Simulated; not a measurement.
# Si4Nb4Ir4, a composed functional: a self-consistent calculation at fixed positions

Program: an electronic-structure code (development build), plane waves with its own PAW datasets. The cell is a slab in vacuum. It was generated, and needn't be a real material.

## Input

Lengths are in Å, energies in eV and positions fractional. Keys for the starting density, mixing and convergence are left out.

```yaml
crystal:
  lattice:
    - [3.696374, 0.0, 0.0]
    - [-0.245604, 9.886018, 0.0]
    - [0.0, 0.0, 20.88496427]
  atoms:
    - { symbol: Si, position: [0.268129, 0.757091, 0.59300864] }
    - { symbol: Si, position: [0.715384, 0.082323, 0.46362018] }
    - { symbol: Si, position: [0.243917, 0.419376, 0.52187719] }
    - { symbol: Si, position: [0.766422, 0.685967, 0.40699136] }
    - { symbol: Nb, position: [0.3219, 0.041294, 0.55992359] }
    - { symbol: Nb, position: [0.767434, 0.570091, 0.56892107] }
    - { symbol: Nb, position: [0.302654, 0.886623, 0.41266782] }
    - { symbol: Nb, position: [0.675528, 0.42964, 0.42670341] }
    - { symbol: Ir, position: [0.30871, 0.595675, 0.47956435] }
    - { symbol: Ir, position: [0.795134, 0.261121, 0.53868839] }
    - { symbol: Ir, position: [0.262861, 0.175864, 0.45076351] }
    - { symbol: Ir, position: [0.771124, 0.813812, 0.49948326] }
kpoints:
  mp_grid: { grid: [5, 2, 1], shift: [0.0, 0.5, 0.0] }
magnetization:
  spin_polarized: false
scf:
  occupations: { method: fermi_dirac }
  lower_state_search: "off"
hamiltonian:
  pseudopotentials: { kind: paw }
  xc: { exchange: r2scan, correlation: pbesol }
efield:
  axis: 3
  dipole_correction: true
basis:
  ecutwfc: 500
```

## Result

- Free energy: -68686.8631 eV per cell, -5723.9053 eV per atom (its zero depends on the PAW datasets)
- Energy extrapolated to zero smearing: -68686.6992 eV per cell
- Valence electrons: 136
- k-points at the start of the run: 5
- Spin: not polarised

Electrons near each atom are the smooth valence density's integral over a sphere (radii in Å: Si 1.40, Nb 1.40, Ir 1.40). The spheres may overlap, only waves up to 11 Å⁻¹ are summed, and the values aren't ionic charges.

| Atom | Electrons |
|---|---|
| Si 1 | 3.25 |
| Si 2 | 5.18 |
| Si 3 | 5.04 |
| Si 4 | 3.82 |
| Nb 5 | 11.12 |
| Nb 6 | 11.45 |
| Nb 7 | 11.20 |
| Nb 8 | 11.35 |
| Ir 9 | 16.80 |
| Ir 10 | 16.23 |
| Ir 11 | 16.62 |
| Ir 12 | 16.18 |

Long-wave Fourier components of the smooth valence density, as its integral over the cell times exp(-iG·r), in electrons:

| h k l | d, Å | Re | Im |
|---|---|---|---|
| 0 0 1 | 20.885 | -126 | -5.90 |
| 0 0 2 | 10.443 | 98.7 | 9.61 |
| 0 1 0 | 9.886 | -3.17 | 1.59 |
| 0 1 1 | 8.935 | 4.33 | -1.91 |
| 0 1 -1 | 8.935 | 2.03 | 0.58 |
| 0 1 2 | 7.179 | -5.19 | 0.59 |
| 0 1 -2 | 7.179 | -1.16 | -3.13 |
| 0 0 3 | 6.962 | -63.6 | -10.0 |
| 0 1 3 | 5.692 | 5.58 | 0.79 |
| 0 1 -3 | 5.692 | 0.60 | 3.72 |
| 0 0 4 | 5.221 | 29.8 | 7.48 |
| 0 2 0 | 4.943 | -5.94 | -9.06 |
| 0 2 1 | 4.810 | 12.0 | 9.47 |
| 0 2 -1 | 4.810 | 0.64 | 8.87 |

This state isn't known to be the ground state.
